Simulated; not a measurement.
# AlH2, PBE: a self-consistent calculation at fixed positions

Program: an electronic-structure code (development build), plane waves with its own PAW datasets. The system is an isolated atom, molecule or cluster in a periodic box.

## Input

Lengths are in Å, energies in eV and positions fractional. Keys for the starting density, mixing and convergence are left out.

```yaml
crystal:
  lattice:
    - [10.578313, 0.0, 0.0]
    - [0.0, 12.283187, 0.0]
    - [0.0, 0.0, 10.492774]
  atoms:
    - { symbol: Al, position: [0.544687981, 0.494093901, 0.493817823], spin: 1.0 }
    - { symbol: H, position: [0.493779386, 0.59508759, 0.549910758] }
    - { symbol: H, position: [0.455312019, 0.40491241, 0.450089242] }
kpoints:
  mp_grid: { grid: [1, 1, 1], shift: [0.0, 0.0, 0.0] }
magnetization:
  spin_polarized: true
scf:
  occupations: { method: fermi_dirac, width: 0.0196 }
hamiltonian:
  pseudopotentials: { kind: paw }
  xc: pbe
basis:
  ecutwfc: 420
```

## Result

- Free energy: -566.3258 eV per cell, -188.7753 eV per atom (its zero depends on the PAW datasets)
- Energy extrapolated to zero smearing: -566.3258 eV per cell
- Valence electrons: 5
- k-points at the start of the run: 1
- Spin: collinear
- Total spin moment of the cell: about 1.0 μB

Electrons near each atom are the smooth valence density's integral over a sphere (radii in Å: Al 1.40, H 0.66). The spheres may overlap, only waves up to 11 Å⁻¹ are summed, and the values aren't ionic charges. The spin moments are the program's own, from other spheres that don't overlap.

| Atom | Electrons | Spin moment, μB |
|---|---|---|
| Al 1 | 2.21 | 0.03 |
| H 2 | 0.73 | 0.04 |
| H 3 | 0.71 | 0.04 |

Long-wave Fourier components of the smooth valence density, as its integral over the cell times exp(-iG·r), in electrons:

| h k l | d, Å | Re | Im |
|---|---|---|---|
| 0 1 0 | 12.283 | -4.28 | -0.10 |
| 1 0 0 | 10.578 | -4.35 | 0.37 |
| 0 0 1 | 10.493 | -4.51 | -0.10 |
| 1 1 0 | 8.016 | 3.60 | -0.32 |
| 1 -1 0 | 8.016 | 3.83 | -0.42 |
| 0 1 1 | 7.978 | 3.42 | 0.18 |
| 0 1 -1 | 7.978 | 4.30 | 0.00 |
| 1 0 1 | 7.450 | 3.90 | -0.25 |
| 1 0 -1 | 7.450 | 3.98 | -0.38 |
| 1 1 1 | 6.370 | -2.81 | 0.26 |
| 1 1 -1 | 6.370 | -3.70 | 0.28 |
| 1 -1 1 | 6.370 | -3.85 | 0.25 |
| 1 -1 -1 | 6.370 | -3.08 | 0.47 |
| 0 2 0 | 6.142 | 2.53 | 0.15 |

This state isn't known to be the ground state.
